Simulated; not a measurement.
# Sr2O3Fe, HSE06: a self-consistent calculation at fixed positions

Program: an electronic-structure code (development build), plane waves with its own PAW datasets. The cell is a known structure type with other elements put in, at an estimated volume. It was generated, and needn't be a real material.

## Input

Lengths are in Å, energies in eV and positions fractional. Keys for the starting density, mixing and convergence are left out.

```yaml
crystal:
  lattice:
    - [2.49109371, 2.55223379, 0.0]
    - [2.49109371, -2.55223379, 0.0]
    - [1.57652395, 0.0, -11.14699094]
  atoms:
    - { symbol: Sr, position: [0.433, 0.433, 0.728] }
    - { symbol: Sr, position: [0.567, 0.567, 0.272] }
    - { symbol: O, position: [0.0, 0.0, 0.657] }
    - { symbol: O, position: [0.0, 0.0, 0.343] }
    - { symbol: Fe, position: [0.0, 0.0, 0.5], spin: 4.0 }
    - { symbol: O, position: [0.5, 0.5, 0.5] }
kpoints:
  mp_grid: { grid: [3, 3, 1], shift: [0, 0, 0] }
magnetization:
  spin_polarized: true
scf:
  occupations: { method: fermi_dirac }
hamiltonian:
  pseudopotentials: { kind: paw }
  xc: hse06
basis:
  ecutwfc: 420
```

## Result

The hybrid ran on the mesh above. Its free energy and density were then corrected to a 5×5×2 mesh, by adding the change that a PBE run showed between the two meshes.

- Free energy: -13277.6552 eV per cell, -2212.9425 eV per atom (its zero depends on the PAW datasets)
- Valence electrons: 54
- k-points at the start of the run: 4
- Spin: collinear
- Total spin moment of the cell: about 4.4 μB

Electrons near each atom are the smooth valence density's integral over a sphere (radii in Å: Sr 1.40, O 0.95, Fe 1.40). The spheres may overlap, only waves up to 11 Å⁻¹ are summed, and the values aren't ionic charges. The spin moments are the program's own, from other spheres that don't overlap.

| Atom | Electrons | Spin moment, μB |
|---|---|---|
| Sr 1 | 8.05 | 0.00 |
| Sr 2 | 8.05 | 0.00 |
| O 3 | 5.76 | 0.11 |
| O 4 | 5.76 | 0.11 |
| Fe 5 | 15.90 | 3.59 |
| O 6 | 5.56 | 0.30 |

Long-wave Fourier components of the smooth valence density, as its integral over the cell times exp(-iG·r), in electrons:

| h k l | d, Å | Re | Im |
|---|---|---|---|
| 0 0 1 | 11.147 | -30.6 | 0.00 |
| 0 0 2 | 5.574 | 1.02 | 0.00 |
| 0 0 3 | 3.716 | -2.33 | 0.00 |
| 0 1 0 | 3.547 | 7.09 | 0.00 |
| 1 0 0 | 3.547 | 7.09 | 0.00 |
| 0 1 1 | 3.483 | -6.73 | 0.00 |
| 1 0 1 | 3.483 | -6.73 | 0.00 |
| 0 1 -1 | 3.286 | -15.0 | 0.00 |
| 1 0 -1 | 3.286 | -15.0 | 0.00 |
| 0 1 2 | 3.139 | 10.4 | 0.00 |
| 1 0 2 | 3.139 | 10.4 | 0.00 |
| 0 1 -2 | 2.865 | 11.6 | 0.00 |
| 1 0 -2 | 2.865 | 11.6 | 0.00 |
| 0 0 4 | 2.787 | 16.4 | 0.00 |

This state isn't known to be the ground state. A hybrid can settle in a wrong state on a partly filled d or f shell, so these values are doubtful.
